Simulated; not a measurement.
# Se4SnHgCu2, PBE: a self-consistent calculation at fixed positions

Program: an electronic-structure code (development build), plane waves with its own PAW datasets. The cell is a known structure type with other elements put in, then strained and with its atoms displaced. It was generated, and needn't be a real material.

## Input

Lengths are in Å, energies in eV and positions fractional. Keys for the starting density, mixing and convergence are left out.

```yaml
crystal:
  lattice:
    - [0.008229, 5.822802, -0.013876]
    - [5.836316, 0.008229, 0.01454]
    - [2.90806, 2.929077, -5.704837]
  atoms:
    - { symbol: Se, position: [0.416449, 0.399615, 0.705092] }
    - { symbol: Se, position: [0.599458, 0.122009, 0.285198] }
    - { symbol: Se, position: [0.87029, 0.891114, 0.729354] }
    - { symbol: Se, position: [0.119601, 0.598452, 0.266635] }
    - { symbol: Sn, position: [0.506068, 0.500882, 0.99932] }
    - { symbol: Hg, position: [0.991687, 0.00266, 0.011741] }
    - { symbol: Cu, position: [0.746873, 0.250825, 0.486734] }
    - { symbol: Cu, position: [0.260284, 0.753599, 0.483899] }
kpoints:
  mp_grid: { grid: [4, 4, 3], shift: [0.5, 0.5, 0.5] }
magnetization:
  spin_polarized: false
scf:
  occupations: { method: fermi_dirac }
  lower_state_search: "off"
hamiltonian:
  pseudopotentials: { kind: paw }
  xc: pbe
basis:
  ecutwfc: 420
```

## Result

- Free energy: -54966.1926 eV per cell, -6870.7741 eV per atom (its zero depends on the PAW datasets)
- Energy extrapolated to zero smearing: -54966.1867 eV per cell
- Valence electrons: 136
- k-points at the start of the run: 24
- Spin: not polarised

Electrons near each atom are the smooth valence density's integral over a sphere (radii in Å: Se 1.40, Sn 1.40, Hg 1.40, Cu 1.40). The spheres may overlap, only waves up to 11 Å⁻¹ are summed, and the values aren't ionic charges.

| Atom | Electrons |
|---|---|
| Se 1 | 15.10 |
| Se 2 | 15.20 |
| Se 3 | 15.10 |
| Se 4 | 15.15 |
| Sn 5 | 12.34 |
| Hg 6 | 18.61 |
| Cu 7 | 18.76 |
| Cu 8 | 18.51 |

Long-wave Fourier components of the smooth valence density, as its integral over the cell times exp(-iG·r), in electrons:

| h k l | d, Å | Re | Im |
|---|---|---|---|
| 0 0 1 | 5.705 | -16.3 | -4.65 |
| 0 1 0 | 5.207 | 4.13 | -1.19 |
| 1 0 1 | 5.197 | 5.42 | -1.27 |
| 0 1 1 | 5.186 | 4.04 | 2.29 |
| 1 0 0 | 5.176 | 0.54 | 3.10 |
| 1 1 1 | 4.128 | -7.23 | -1.16 |
| 1 -1 0 | 4.116 | -7.29 | 1.22 |
| 1 -1 1 | 3.349 | 51.4 | 47.8 |
| 1 1 0 | 3.345 | 53.9 | 44.0 |
| 1 1 2 | 3.344 | 53.2 | -43.0 |
| 1 -1 -1 | 3.327 | 51.8 | -46.2 |
| 0 1 -1 | 3.194 | 6.51 | 1.70 |
| 1 0 2 | 3.191 | 2.71 | -1.68 |
| 0 1 2 | 3.179 | 5.35 | 1.41 |

This state isn't known to be the ground state.
